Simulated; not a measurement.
# CH3, a composed functional: a self-consistent calculation at fixed positions

Program: an electronic-structure code (development build), plane waves with its own PAW datasets. The system is an isolated atom, molecule or cluster in a periodic box.

## Input

Lengths are in Å, energies in eV and positions fractional. Keys for the starting density, mixing and convergence are left out.

```yaml
crystal:
  lattice:
    - [9.92069, 0.0, 0.0]
    - [0.0, 10.31786, 0.0]
    - [0.0, 0.0, 10.475416]
  atoms:
    - { symbol: C, position: [0.473443883, 0.505846552, 0.508443542], spin: 1.0 }
    - { symbol: H, position: [0.439418165, 0.448502731, 0.420651504] }
    - { symbol: H, position: [0.499927601, 0.441290586, 0.579348496] }
    - { symbol: H, position: [0.560581835, 0.558709414, 0.484014568] }
kpoints:
  mp_grid: { grid: [1, 1, 1], shift: [0.0, 0.0, 0.0] }
magnetization:
  spin_polarized: true
scf:
  occupations: { method: fermi_dirac, width: 0.0185 }
hamiltonian:
  pseudopotentials: { kind: paw }
  xc: { exchange: b88, correlation: vwn5 }
basis:
  ecutwfc: 420
```

## Result

- Free energy: -305.3945 eV per cell, -76.3486 eV per atom (its zero depends on the PAW datasets)
- Energy extrapolated to zero smearing: -305.3945 eV per cell
- Valence electrons: 7
- k-points at the start of the run: 1
- Spin: collinear
- Total spin moment of the cell: about 1.0 μB

Electrons near each atom are the smooth valence density's integral over a sphere (radii in Å: C 1.06, H 0.66). The spheres may overlap, only waves up to 11 Å⁻¹ are summed, and the values aren't ionic charges. The spin moments are the program's own, from other spheres that don't overlap.

| Atom | Electrons | Spin moment, μB |
|---|---|---|
| C 1 | 4.23 | 0.16 |
| H 2 | 0.82 | 0.00 |
| H 3 | 0.96 | 0.00 |
| H 4 | 0.93 | 0.00 |

Long-wave Fourier components of the smooth valence density, as its integral over the cell times exp(-iG·r), in electrons:

| h k l | d, Å | Re | Im |
|---|---|---|---|
| 0 0 1 | 10.475 | -6.48 | 0.12 |
| 0 1 0 | 10.318 | -6.52 | -0.13 |
| 1 0 0 | 9.921 | -6.48 | -0.68 |
| 0 1 1 | 7.351 | 6.08 | -0.05 |
| 0 1 -1 | 7.351 | 6.01 | 0.17 |
| 1 0 1 | 7.203 | 5.92 | 0.47 |
| 1 0 -1 | 7.203 | 6.08 | 0.75 |
| 1 1 0 | 7.151 | 5.86 | 0.78 |
| 1 -1 0 | 7.151 | 6.23 | 0.52 |
| 1 1 1 | 5.906 | -5.40 | -0.46 |
| 1 1 -1 | 5.906 | -5.47 | -0.84 |
| 1 -1 1 | 5.906 | -5.65 | -0.43 |
| 1 -1 -1 | 5.906 | -5.90 | -0.59 |
| 0 0 2 | 5.238 | 5.14 | -0.20 |

This state isn't known to be the ground state.
